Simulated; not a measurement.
# CRh2B2Ce, PBE: a self-consistent calculation at fixed positions

Program: an electronic-structure code (development build), plane waves with its own PAW datasets. The cell matches entry 1531790 of the Crystallography Open Database, at 1.008 times its volume per atom.

## Input

Lengths are in Å, energies in eV and positions fractional. Keys for the starting density, mixing and convergence are left out.

```yaml
crystal:
  lattice:
    - [0.0, 3.852578, 0.0]
    - [3.852578, 0.0, 0.0]
    - [1.926289, 1.926289, -5.10068]
  atoms:
    - { symbol: C, position: [0.0, 0.0, 0.0] }
    - { symbol: Rh, position: [0.75, 0.25, 0.5] }
    - { symbol: Rh, position: [0.25, 0.75, 0.5] }
    - { symbol: B, position: [0.14772, 0.14772, 0.70456] }
    - { symbol: B, position: [0.85228, 0.85228, 0.29544] }
    - { symbol: Ce, position: [0.5, 0.5, 0.0] }
kpoints:
  mp_grid: { grid: [5, 5, 4], shift: [0.5, 0.5, 0.0] }
magnetization:
  spin_polarized: false
scf:
  occupations: { method: methfessel_paxton, width: 0.0963 }
  lower_state_search: "off"
hamiltonian:
  pseudopotentials: { kind: paw }
  xc: pbe
basis:
  ecutwfc: 420
```

## Result

- Free energy: -19947.8408 eV per cell, -3324.6401 eV per atom (its zero depends on the PAW datasets)
- Energy extrapolated to zero smearing: -19947.8423 eV per cell
- Valence electrons: 56
- k-points at the start of the run: 33
- Spin: not polarised

Electrons near each atom are the smooth valence density's integral over a sphere (radii in Å: C 1.06, Rh 1.40, B 1.15, Ce 1.40). The spheres may overlap, only waves up to 11 Å⁻¹ are summed, and the values aren't ionic charges.

| Atom | Electrons |
|---|---|
| C 1 | 4.15 |
| Rh 2 | 16.65 |
| Rh 3 | 16.65 |
| B 4 | 3.42 |
| B 5 | 3.42 |
| Ce 6 | 9.32 |

Long-wave Fourier components of the smooth valence density, as its integral over the cell times exp(-iG·r), in electrons:

| h k l | d, Å | Re | Im |
|---|---|---|---|
| 0 0 1 | 5.101 | -18.3 | 0.00 |
| 0 1 0 | 3.604 | -1.04 | 0.00 |
| 0 1 1 | 3.604 | -1.04 | 0.00 |
| 1 0 0 | 3.604 | -1.04 | 0.00 |
| 1 0 1 | 3.604 | -1.04 | 0.00 |
| 1 1 1 | 2.724 | -11.3 | 0.00 |
| 1 -1 0 | 2.724 | -11.3 | 0.00 |
| 0 0 2 | 2.550 | 21.8 | 0.00 |
| 0 1 2 | 2.549 | -3.16 | 0.00 |
| 0 1 -1 | 2.549 | -3.16 | 0.00 |
| 1 0 2 | 2.549 | -3.16 | 0.00 |
| 1 0 -1 | 2.549 | -3.16 | 0.00 |
| 1 1 0 | 2.403 | 21.2 | 0.00 |
| 1 1 2 | 2.403 | 21.2 | 0.00 |

This state isn't known to be the ground state.
